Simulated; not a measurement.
# PdCe, r2SCAN: a self-consistent calculation at fixed positions

Program: an electronic-structure code (development build), plane waves with its own PAW datasets. The cell is a slab in vacuum. It was generated, and needn't be a real material.

## Input

Lengths are in Å, energies in eV and positions fractional. Keys for the starting density, mixing and convergence are left out.

```yaml
crystal:
  lattice:
    - [3.680191, 0.0, 0.0]
    - [-0.057988, -3.620029, 0.0]
    - [0.0, 0.0, 12.437385]
  atoms:
    - { symbol: Pd, position: [0.016229, 0.990511, 0.205419] }
    - { symbol: Ce, position: [0.529479, 0.457635, 0.088458] }
kpoints:
  mp_grid: { grid: [5, 5, 1], shift: [0.0, 0.0, 0.0] }
magnetization:
  spin_polarized: false
scf:
  occupations: { method: gaussian, width: 0.0157 }
  lower_state_search: "off"
hamiltonian:
  pseudopotentials: { kind: paw }
  xc: r2scan
basis:
  ecutwfc: 500
```

## Result

- Free energy: -13574.2057 eV per cell, -6787.1028 eV per atom (its zero depends on the PAW datasets)
- Energy extrapolated to zero smearing: -13574.2041 eV per cell
- Valence electrons: 30
- k-points at the start of the run: 13
- Spin: not polarised

Electrons near each atom are the smooth valence density's integral over a sphere (radii in Å: Pd 1.40, Ce 1.40). The spheres may overlap, only waves up to 11 Å⁻¹ are summed, and the values aren't ionic charges.

| Atom | Electrons |
|---|---|
| Pd 1 | 17.23 |
| Ce 2 | 9.33 |

Long-wave Fourier components of the smooth valence density, as its integral over the cell times exp(-iG·r), in electrons:

| h k l | d, Å | Re | Im |
|---|---|---|---|
| 0 0 1 | 12.437 | 14.3 | -22.8 |
| 0 0 2 | 6.219 | -9.62 | -17.0 |
| 0 0 3 | 4.146 | -11.5 | 2.35 |
| 1 0 0 | 3.680 | 7.46 | -0.26 |
| 0 1 0 | 3.620 | 7.64 | -0.74 |
| 1 0 1 | 3.529 | -1.78 | -8.97 |
| 1 0 -1 | 3.529 | -0.36 | 9.99 |
| 0 1 1 | 3.476 | -0.94 | -10.6 |
| 0 1 -1 | 3.476 | -0.83 | 8.52 |
| 1 0 2 | 3.167 | -12.2 | -0.70 |
| 1 0 -2 | 3.167 | -12.5 | 3.57 |
| 0 1 2 | 3.129 | -13.0 | -3.41 |
| 0 1 -2 | 3.129 | -11.4 | 1.13 |
| 0 0 4 | 3.109 | 2.02 | 6.95 |

This state isn't known to be the ground state.
